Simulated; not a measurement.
# F6IrK2, revPBE: a self-consistent calculation at fixed positions

Program: an electronic-structure code (development build), plane waves with its own PAW datasets. The cell is a known structure type with other elements put in, at an estimated volume. It was generated, and needn't be a real material.

## Input

Lengths are in Å, energies in eV and positions fractional. Keys for the starting density, mixing and convergence are left out.

```yaml
crystal:
  lattice:
    - [5.709325, 0.0, 0.0]
    - [-2.854662, 4.944424, 0.0]
    - [0.0, 0.0, 4.599178]
  atoms:
    - { symbol: F, position: [0.15, 0.85, 0.25] }
    - { symbol: F, position: [0.15, 0.3, 0.25] }
    - { symbol: F, position: [0.7, 0.85, 0.25] }
    - { symbol: F, position: [0.85, 0.15, 0.75] }
    - { symbol: F, position: [0.3, 0.15, 0.75] }
    - { symbol: F, position: [0.85, 0.7, 0.75] }
    - { symbol: Ir, position: [0.0, 0.0, 0.0] }
    - { symbol: K, position: [0.3333, 0.6667, 0.74] }
    - { symbol: K, position: [0.6667, 0.3333, 0.26] }
kpoints:
  mp_grid: { grid: [4, 4, 4], shift: [0.0, 0.0, 0.5] }
magnetization:
  spin_polarized: false
scf:
  occupations: { method: fermi_dirac, width: 0.0743 }
  lower_state_search: "off"
hamiltonian:
  pseudopotentials: { kind: paw }
  xc: revpbe
basis:
  ecutwfc: 420
```

## Result

- Free energy: -19887.6656 eV per cell, -2209.7406 eV per atom (its zero depends on the PAW datasets)
- Energy extrapolated to zero smearing: -19887.5871 eV per cell
- Valence electrons: 77
- k-points at the start of the run: 20
- Spin: not polarised

Electrons near each atom are the smooth valence density's integral over a sphere (radii in Å: F 0.96, Ir 1.40, K 1.40). The spheres may overlap, only waves up to 11 Å⁻¹ are summed, and the values aren't ionic charges.

| Atom | Electrons |
|---|---|
| F 1 | 6.78 |
| F 2 | 6.78 |
| F 3 | 6.78 |
| F 4 | 6.78 |
| F 5 | 6.78 |
| F 6 | 6.78 |
| Ir 7 | 17.27 |
| K 8 | 7.83 |
| K 9 | 7.83 |

Long-wave Fourier components of the smooth valence density, as its integral over the cell times exp(-iG·r), in electrons:

| h k l | d, Å | Re | Im |
|---|---|---|---|
| 0 1 0 | 4.944 | 17.7 | 0.00 |
| 1 0 0 | 4.944 | 17.7 | 0.00 |
| 1 -1 0 | 4.944 | 17.7 | 0.00 |
| 0 0 1 | 4.599 | 12.1 | 0.00 |
| 0 1 1 | 3.368 | 9.19 | 0.00 |
| 0 1 -1 | 3.368 | 12.9 | 0.00 |
| 1 0 1 | 3.368 | 12.9 | 0.00 |
| 1 0 -1 | 3.368 | 9.19 | 0.00 |
| 1 -1 1 | 3.368 | 9.19 | 0.00 |
| 1 -1 -1 | 3.368 | 12.9 | 0.00 |
| 1 1 0 | 2.855 | 9.25 | 0.00 |
| 1 -2 0 | 2.855 | 9.25 | 0.00 |
| 2 -1 0 | 2.855 | 9.25 | 0.00 |
| 0 2 0 | 2.472 | -10.1 | 0.00 |

This state isn't known to be the ground state.
